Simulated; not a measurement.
# F6Cs2MnK, r2SCAN +U: a self-consistent calculation at fixed positions

Program: an electronic-structure code (development build), plane waves with its own PAW datasets. The cell is a slab in vacuum. It was generated, and needn't be a real material.

## Input

Lengths are in Å, energies in eV and positions fractional. Keys for the starting density, mixing and convergence are left out.

```yaml
crystal:
  lattice:
    - [6.113242, 0.0, 0.0]
    - [0.00611, 6.12191, 0.0]
    - [0.0, 0.0, 19.9209245]
  atoms:
    - { symbol: F, position: [0.368377, 0.374992, 0.46936771] }
    - { symbol: F, position: [0.889073, 0.882875, 0.42668703] }
    - { symbol: F, position: [0.590133, 0.61662, 0.55660005] }
    - { symbol: F, position: [0.589255, 0.18545, 0.55209083] }
    - { symbol: F, position: [0.184766, 0.205445, 0.56191688] }
    - { symbol: F, position: [0.188603, 0.589841, 0.57331298] }
    - { symbol: Cs, position: [0.409107, 0.904479, 0.44886685] }
    - { symbol: Cs, position: [0.86071, 0.381321, 0.44438021] }
    - { symbol: Mn, position: [0.379536, 0.431967, 0.56025487] }
    - { symbol: K, position: [0.890886, 0.906184, 0.55368669] }
kpoints:
  mp_grid: { grid: [3, 3, 1], shift: [0.5, 0.5, 0.0] }
magnetization:
  spin_polarized: true
scf:
  occupations: { method: gaussian, width: 0.0109 }
hamiltonian:
  pseudopotentials: { kind: paw }
  xc: r2scan
  hubbard:
    projectors: all-electron-ortho-atomic
    sites: [{ species: Mn, l: d, u: 2.41, j: 0.85 }]
efield:
  axis: 3
  dipole_correction: true
  amplitude: 0.112
basis:
  ecutwfc: 500
```

## Result

- Free energy: -21685.5420 eV per cell, -2168.5542 eV per atom (its zero depends on the PAW datasets)
- Energy extrapolated to zero smearing: -21685.5420 eV per cell
- Valence electrons: 84
- k-points at the start of the run: 5
- Spin: collinear
- Total spin moment of the cell: about 4.0 μB

Electrons near each atom are the smooth valence density's integral over a sphere (radii in Å: F 0.96, Cs 1.40, Mn 1.40, K 1.40). The spheres may overlap, only waves up to 11 Å⁻¹ are summed, and the values aren't ionic charges. The spin moments are the program's own, from other spheres that don't overlap.

| Atom | Electrons | Spin moment, μB |
|---|---|---|
| F 1 | 6.79 | 0.10 |
| F 2 | 6.69 | 0.00 |
| F 3 | 6.83 | 0.05 |
| F 4 | 6.75 | 0.01 |
| F 5 | 6.77 | 0.02 |
| F 6 | 6.99 | 0.09 |
| Cs 7 | 6.69 | 0.00 |
| Cs 8 | 6.69 | 0.00 |
| Mn 9 | 17.21 | 2.69 |
| K 10 | 7.87 | 0.00 |

Eigenvalues of the Hubbard occupation matrices (spin up; spin down):

- Mn 9 3d: 0.33 0.95 0.99 0.99 0.99; 0.08 0.10 0.12 0.15 0.27

Long-wave Fourier components of the smooth valence density, as its integral over the cell times exp(-iG·r), in electrons:

| h k l | d, Å | Re | Im |
|---|---|---|---|
| 0 0 1 | 19.921 | -77.6 | 8.67 |
| 0 0 2 | 9.960 | 59.9 | -16.0 |
| 0 0 3 | 6.640 | -35.2 | 20.9 |
| 0 1 0 | 6.122 | -10.9 | -6.90 |
| 1 0 0 | 6.113 | -10.6 | -8.57 |
| 0 1 1 | 5.852 | 13.0 | 0.41 |
| 0 1 -1 | 5.852 | 7.41 | 13.3 |
| 1 0 1 | 5.844 | 16.5 | 3.48 |
| 1 0 -1 | 5.844 | 4.38 | 12.5 |
| 0 1 2 | 5.216 | -13.2 | 4.61 |
| 0 1 -2 | 5.216 | -3.21 | -18.0 |
| 1 0 2 | 5.210 | -20.4 | 1.74 |
| 1 0 -2 | 5.210 | 0.56 | -14.4 |
| 0 0 4 | 4.980 | 8.74 | -22.6 |

This state isn't known to be the ground state.
